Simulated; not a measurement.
# Pb4O2F2Cl2, r2SCAN: a self-consistent calculation at fixed positions

Program: an electronic-structure code (development build), plane waves with its own PAW datasets. The cell matches entry 9012903 of the Crystallography Open Database, at 1.046 times its volume per atom.

## Input

Lengths are in Å, energies in eV and positions fractional. Keys for the starting density, mixing and convergence are left out.

```yaml
crystal:
  lattice:
    - [-5.80814373, 0.0, 0.0]
    - [0.0, -2.90650795, 6.36479007]
    - [0.0, 2.90650795, 6.36479007]
  atoms:
    - { symbol: Pb, position: [0.77954, 0.89651, 0.39651] }
    - { symbol: Pb, position: [0.22046, 0.39651, 0.89651] }
    - { symbol: Pb, position: [0.77954, 0.60349, 0.10349] }
    - { symbol: Pb, position: [0.22046, 0.10349, 0.60349] }
    - { symbol: O, position: [0.0, 0.25, 0.25] }
    - { symbol: O, position: [0.0, 0.75, 0.75] }
    - { symbol: F, position: [0.5, 0.25, 0.25] }
    - { symbol: F, position: [0.5, 0.75, 0.75] }
    - { symbol: Cl, position: [0.7773, 0.25, 0.75] }
    - { symbol: Cl, position: [0.2227, 0.75, 0.25] }
kpoints:
  mp_grid: { grid: [3, 4, 4], shift: [0.0, 0.0, 0.0] }
magnetization:
  spin_polarized: false
scf:
  occupations: { method: tetrahedron }
  lower_state_search: "off"
hamiltonian:
  pseudopotentials: { kind: paw }
  xc: r2scan
basis:
  ecutwfc: 500
```

## Result

- Free energy: -52613.8168 eV per cell, -5261.3817 eV per atom (its zero depends on the PAW datasets)
- Valence electrons: 96
- k-points at the start of the run: 14
- Spin: not polarised

Electrons near each atom are the smooth valence density's integral over a sphere (radii in Å: Pb 1.40, O 0.95, F 0.96, Cl 1.28). The spheres may overlap, only waves up to 11 Å⁻¹ are summed, and the values aren't ionic charges.

| Atom | Electrons |
|---|---|
| Pb 1 | 11.82 |
| Pb 2 | 11.82 |
| Pb 3 | 11.82 |
| Pb 4 | 11.82 |
| O 5 | 5.65 |
| O 6 | 5.65 |
| F 7 | 6.70 |
| F 8 | 6.70 |
| Cl 9 | 6.19 |
| Cl 10 | 6.19 |

Long-wave Fourier components of the smooth valence density, as its integral over the cell times exp(-iG·r), in electrons:

| h k l | d, Å | Re | Im |
|---|---|---|---|
| 0 1 1 | 6.365 | -25.0 | 0.00 |
| 1 0 0 | 5.808 | 8.42 | 0.00 |
| 1 1 1 | 4.290 | 1.68 | 0.00 |
| 1 -1 -1 | 4.290 | 1.68 | 0.00 |
| 1 0 1 | 3.910 | 12.8 | 0.00 |
| 1 0 -1 | 3.910 | -12.8 | 0.00 |
| 1 1 0 | 3.910 | -12.8 | 0.00 |
| 1 -1 0 | 3.910 | 12.8 | 0.00 |
| 0 2 2 | 3.182 | 1.26 | 0.00 |
| 1 1 2 | 2.952 | -33.5 | 0.00 |
| 1 2 1 | 2.952 | 33.5 | 0.00 |
| 1 -2 -1 | 2.952 | -33.5 | 0.00 |
| 1 -1 -2 | 2.952 | 33.5 | 0.00 |
| 0 1 -1 | 2.906 | -15.9 | 0.00 |

This state isn't known to be the ground state.
